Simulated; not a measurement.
# SnSe4Cu2Hg, PBE: a self-consistent calculation at fixed positions

Program: an electronic-structure code (development build), plane waves with its own PAW datasets. The cell is strained, with displaced atoms. It was generated, and needn't be a real material.

## Input

Lengths are in Å, energies in eV and positions fractional. Keys for the starting density, mixing and convergence are left out.

```yaml
crystal:
  lattice:
    - [0.170635, 5.873625, -0.08135]
    - [5.875297, 0.170635, -0.029627]
    - [3.051984, 3.101808, -5.741975]
  atoms:
    - { symbol: Sn, position: [0.509711, 0.50076, 0.003198] }
    - { symbol: Se, position: [0.382279, 0.399693, 0.74559] }
    - { symbol: Se, position: [0.591128, 0.120638, 0.279899] }
    - { symbol: Se, position: [0.875793, 0.880401, 0.72339] }
    - { symbol: Se, position: [0.11089, 0.612562, 0.270294] }
    - { symbol: Cu, position: [0.755757, 0.249401, 0.511484] }
    - { symbol: Cu, position: [0.253438, 0.756361, 0.481086] }
    - { symbol: Hg, position: [0.013509, 0.990948, 0.994143] }
kpoints:
  mp_grid: { grid: [4, 4, 3], shift: [0.0, 0.0, 0.5] }
magnetization:
  spin_polarized: false
scf:
  occupations: { method: fermi_dirac }
  lower_state_search: "off"
hamiltonian:
  pseudopotentials: { kind: paw }
  xc: pbe
basis:
  ecutwfc: 420
```

## Result

- Free energy: -54966.0417 eV per cell, -6870.7552 eV per atom (its zero depends on the PAW datasets)
- Energy extrapolated to zero smearing: -54966.0331 eV per cell
- Valence electrons: 136
- k-points at the start of the run: 26
- Spin: not polarised

Electrons near each atom are the smooth valence density's integral over a sphere (radii in Å: Sn 1.40, Se 1.40, Cu 1.40, Hg 1.40). The spheres may overlap, only waves up to 11 Å⁻¹ are summed, and the values aren't ionic charges.

| Atom | Electrons |
|---|---|
| Sn 1 | 12.38 |
| Se 2 | 15.09 |
| Se 3 | 15.13 |
| Se 4 | 15.14 |
| Se 5 | 15.19 |
| Cu 6 | 18.55 |
| Cu 7 | 18.55 |
| Hg 8 | 18.62 |

Long-wave Fourier components of the smooth valence density, as its integral over the cell times exp(-iG·r), in electrons:

| h k l | d, Å | Re | Im |
|---|---|---|---|
| 0 0 1 | 5.685 | -13.1 | -0.23 |
| 1 0 1 | 5.271 | -0.17 | -1.14 |
| 0 1 1 | 5.233 | 4.54 | 0.49 |
| 0 1 0 | 5.195 | 4.79 | 1.74 |
| 1 0 0 | 5.155 | 4.37 | -1.73 |
| 1 1 1 | 4.273 | -6.87 | 1.81 |
| 1 -1 0 | 4.033 | -7.46 | -3.07 |
| 1 1 2 | 3.460 | 52.3 | -46.9 |
| 1 1 0 | 3.373 | 51.1 | 43.6 |
| 1 -1 1 | 3.309 | 49.8 | 44.1 |
| 1 -1 -1 | 3.270 | 57.0 | -48.5 |
| 1 0 2 | 3.224 | 13.7 | -1.25 |
| 0 1 2 | 3.197 | 4.64 | 0.07 |
| 0 1 -1 | 3.171 | 0.91 | 0.23 |

This state isn't known to be the ground state.
